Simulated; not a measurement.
# Te2Ge2Hf2, PBE: a self-consistent calculation at fixed positions

Program: an electronic-structure code (development build), plane waves with its own PAW datasets. The cell is a known structure type with other elements put in, at an estimated volume. It was generated, and needn't be a real material.

## Input

Lengths are in Å, energies in eV and positions fractional. Keys for the starting density, mixing and convergence are left out.

```yaml
crystal:
  lattice:
    - [3.794864, 0.0, 0.0]
    - [0.0, 3.794864, 0.0]
    - [0.0, 0.0, 8.433031]
  atoms:
    - { symbol: Te, position: [0.0, 0.5, 0.618] }
    - { symbol: Te, position: [0.5, 0.0, 0.382] }
    - { symbol: Ge, position: [0.0, 0.0, 0.0] }
    - { symbol: Ge, position: [0.5, 0.5, 0.0] }
    - { symbol: Hf, position: [0.0, 0.5, 0.267] }
    - { symbol: Hf, position: [0.5, 0.0, 0.733] }
kpoints:
  mp_grid: { grid: [5, 5, 2], shift: [0.5, 0.5, 0.5] }
magnetization:
  spin_polarized: false
scf:
  occupations: { method: fermi_dirac }
  lower_state_search: "off"
hamiltonian:
  pseudopotentials: { kind: paw }
  xc: pbe
basis:
  ecutwfc: 420
```

## Result

- Free energy: -53995.9495 eV per cell, -8999.3249 eV per atom (its zero depends on the PAW datasets)
- Energy extrapolated to zero smearing: -53995.9110 eV per cell
- Valence electrons: 112
- k-points at the start of the run: 6
- Spin: not polarised

Electrons near each atom are the smooth valence density's integral over a sphere (radii in Å: Te 1.40, Ge 1.40, Hf 1.40). The spheres may overlap, only waves up to 11 Å⁻¹ are summed, and the values aren't ionic charges.

| Atom | Electrons |
|---|---|
| Te 1 | 14.42 |
| Te 2 | 14.42 |
| Ge 3 | 13.07 |
| Ge 4 | 13.07 |
| Hf 5 | 24.04 |
| Hf 6 | 24.04 |

Long-wave Fourier components of the smooth valence density, as its integral over the cell times exp(-iG·r), in electrons:

| h k l | d, Å | Re | Im |
|---|---|---|---|
| 0 0 1 | 8.433 | -0.52 | 0.00 |
| 0 0 2 | 4.216 | -15.8 | 0.00 |
| 0 1 1 | 3.461 | 0.00 | 23.4 |
| 0 1 -1 | 3.461 | 0.00 | -23.4 |
| 1 0 1 | 3.461 | 0.00 | -23.4 |
| 1 0 -1 | 3.461 | 0.00 | 23.4 |
| 0 1 2 | 2.821 | 0.00 | 10.7 |
| 0 1 -2 | 2.821 | 0.00 | -10.7 |
| 1 0 2 | 2.821 | 0.00 | -10.7 |
| 1 0 -2 | 2.821 | 0.00 | 10.7 |
| 0 0 3 | 2.811 | 39.7 | 0.00 |
| 1 1 0 | 2.683 | -30.9 | 0.00 |
| 1 -1 0 | 2.683 | -30.9 | 0.00 |
| 1 1 1 | 2.557 | 32.8 | 0.00 |

This state isn't known to be the ground state.
